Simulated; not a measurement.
# NaBr5PYCs2, r2SCAN: a self-consistent calculation at fixed positions

Program: an electronic-structure code (development build), plane waves with its own PAW datasets. The cell is a crystal's, with a point defect. It was generated, and needn't be a real material.

## Input

Lengths are in Å, energies in eV and positions fractional. Keys for the starting density, mixing and convergence are left out.

```yaml
crystal:
  lattice:
    - [-0.033929, 5.463245, 5.412996]
    - [5.78784, -0.123544, 5.502612]
    - [5.751843, 5.516863, -0.087547]
  atoms:
    - { symbol: Na, position: [0.484033, 0.527508, 0.519699] }
    - { symbol: Br, position: [0.801426, 0.255557, 0.222727] }
    - { symbol: Br, position: [0.209197, 0.722677, 0.321392] }
    - { symbol: Br, position: [0.231851, 0.73826, 0.763631] }
    - { symbol: Br, position: [0.759484, 0.214695, 0.76023] }
    - { symbol: Br, position: [0.268865, 0.220008, 0.770594] }
    - { symbol: P, position: [0.724392, 0.789093, 0.275591] }
    - { symbol: "Y", position: [0.032221, 0.998775, 0.989472] }
    - { symbol: Cs, position: [0.213971, 0.257466, 0.277926] }
    - { symbol: Cs, position: [0.769339, 0.811066, 0.74986] }
kpoints:
  mp_grid: { grid: [3, 3, 3], shift: [0.5, 0.5, 0.5] }
magnetization:
  spin_polarized: false
scf:
  occupations: { method: fermi_dirac, width: 0.0822 }
  lower_state_search: "off"
hamiltonian:
  pseudopotentials: { kind: paw }
  xc: r2scan
total_charge: 2
basis:
  ecutwfc: 500
```

## Result

- Free energy: -31463.7613 eV per cell, -3146.3761 eV per atom (its zero depends on the PAW datasets)
- Energy extrapolated to zero smearing: -31463.6531 eV per cell
- Valence electrons: 76
- k-points at the start of the run: 14
- Spin: not polarised

Electrons near each atom are the smooth valence density's integral over a sphere (radii in Å: Na 1.40, Br 1.40, P 1.39, Y 1.40, Cs 1.40). The spheres may overlap, only waves up to 11 Å⁻¹ are summed, and the values aren't ionic charges.

| Atom | Electrons |
|---|---|
| Na 1 | 8.32 |
| Br 2 | 5.97 |
| Br 3 | 5.99 |
| Br 4 | 6.04 |
| Br 5 | 6.02 |
| Br 6 | 6.12 |
| P 7 | 3.69 |
| Y 8 | 8.77 |
| Cs 9 | 6.64 |
| Cs 10 | 6.66 |

Long-wave Fourier components of the smooth valence density, as its integral over the cell times exp(-iG·r), in electrons:

| h k l | d, Å | Re | Im |
|---|---|---|---|
| 0 1 0 | 6.575 | 4.79 | -1.07 |
| 0 0 1 | 6.521 | -0.94 | 4.47 |
| 1 0 0 | 6.430 | 5.94 | -4.63 |
| 1 1 1 | 6.380 | -4.30 | -0.85 |
| 0 1 1 | 5.787 | 12.4 | -0.36 |
| 1 0 1 | 5.549 | 12.5 | -1.13 |
| 1 1 0 | 5.500 | 16.4 | 1.90 |
| 1 -1 0 | 4.030 | 12.5 | 4.72 |
| 1 2 1 | 3.986 | 14.4 | -4.48 |
| 1 0 -1 | 3.986 | 15.4 | 4.23 |
| 1 1 2 | 3.981 | 12.3 | -5.82 |
| 0 1 -1 | 3.970 | 17.1 | -6.93 |
| 2 1 1 | 3.845 | 14.3 | -5.70 |
| 0 2 1 | 3.482 | 1.91 | 3.05 |

This state isn't known to be the ground state.
